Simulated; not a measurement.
# WGe2, r2SCAN: a self-consistent calculation at fixed positions

Program: an electronic-structure code (development build), plane waves with its own PAW datasets. The cell is strained, with displaced atoms. It was generated, and needn't be a real material.

## Input

Lengths are in Å, energies in eV and positions fractional. Keys for the starting density, mixing and convergence are left out.

```yaml
crystal:
  lattice:
    - [-0.019434, 3.214135, 0.028505]
    - [3.299154, -0.019434, -0.000261]
    - [1.640211, 1.559057, -4.352232]
  atoms:
    - { symbol: W, position: [0.01625, 0.030102, 0.967074] }
    - { symbol: Ge, position: [0.364976, 0.302401, 0.370186] }
    - { symbol: Ge, position: [0.708845, 0.703864, 0.636165] }
kpoints:
  mp_grid: { grid: [6, 6, 4], shift: [0.5, 0.5, 0.5] }
magnetization:
  spin_polarized: false
scf:
  occupations: { method: gaussian, width: 0.0275 }
  lower_state_search: "off"
hamiltonian:
  pseudopotentials: { kind: paw }
  xc: r2scan
basis:
  ecutwfc: 500
```

## Result

- Free energy: -19001.7475 eV per cell, -6333.9158 eV per atom (its zero depends on the PAW datasets)
- Energy extrapolated to zero smearing: -19001.7475 eV per cell
- Valence electrons: 42
- k-points at the start of the run: 72
- Spin: not polarised

Electrons near each atom are the smooth valence density's integral over a sphere (radii in Å: W 1.40, Ge 1.40). The spheres may overlap, only waves up to 11 Å⁻¹ are summed, and the values aren't ionic charges.

| Atom | Electrons |
|---|---|
| W 1 | 12.41 |
| Ge 2 | 13.31 |
| Ge 3 | 13.43 |

Long-wave Fourier components of the smooth valence density, as its integral over the cell times exp(-iG·r), in electrons:

| h k l | d, Å | Re | Im |
|---|---|---|---|
| 0 0 1 | 4.366 | -5.44 | 2.43 |
| 0 1 1 | 3.086 | -2.30 | 0.53 |
| 0 1 0 | 3.086 | 1.45 | -1.32 |
| 1 0 0 | 3.033 | -1.55 | 1.36 |
| 1 0 1 | 2.999 | 0.93 | 2.43 |
| 1 -1 0 | 2.316 | 20.8 | -2.94 |
| 1 1 1 | 2.288 | 20.5 | -4.76 |
| 0 0 2 | 2.183 | 2.54 | 1.89 |
| 0 1 2 | 2.183 | 19.7 | 0.13 |
| 0 1 -1 | 2.183 | 18.4 | -1.77 |
| 1 0 -1 | 2.176 | 19.1 | -4.59 |
| 1 0 2 | 2.139 | 17.8 | -2.46 |
| 1 -1 -1 | 2.057 | -3.65 | 0.98 |
| 1 1 0 | 2.037 | -6.17 | 1.40 |

This state isn't known to be the ground state.
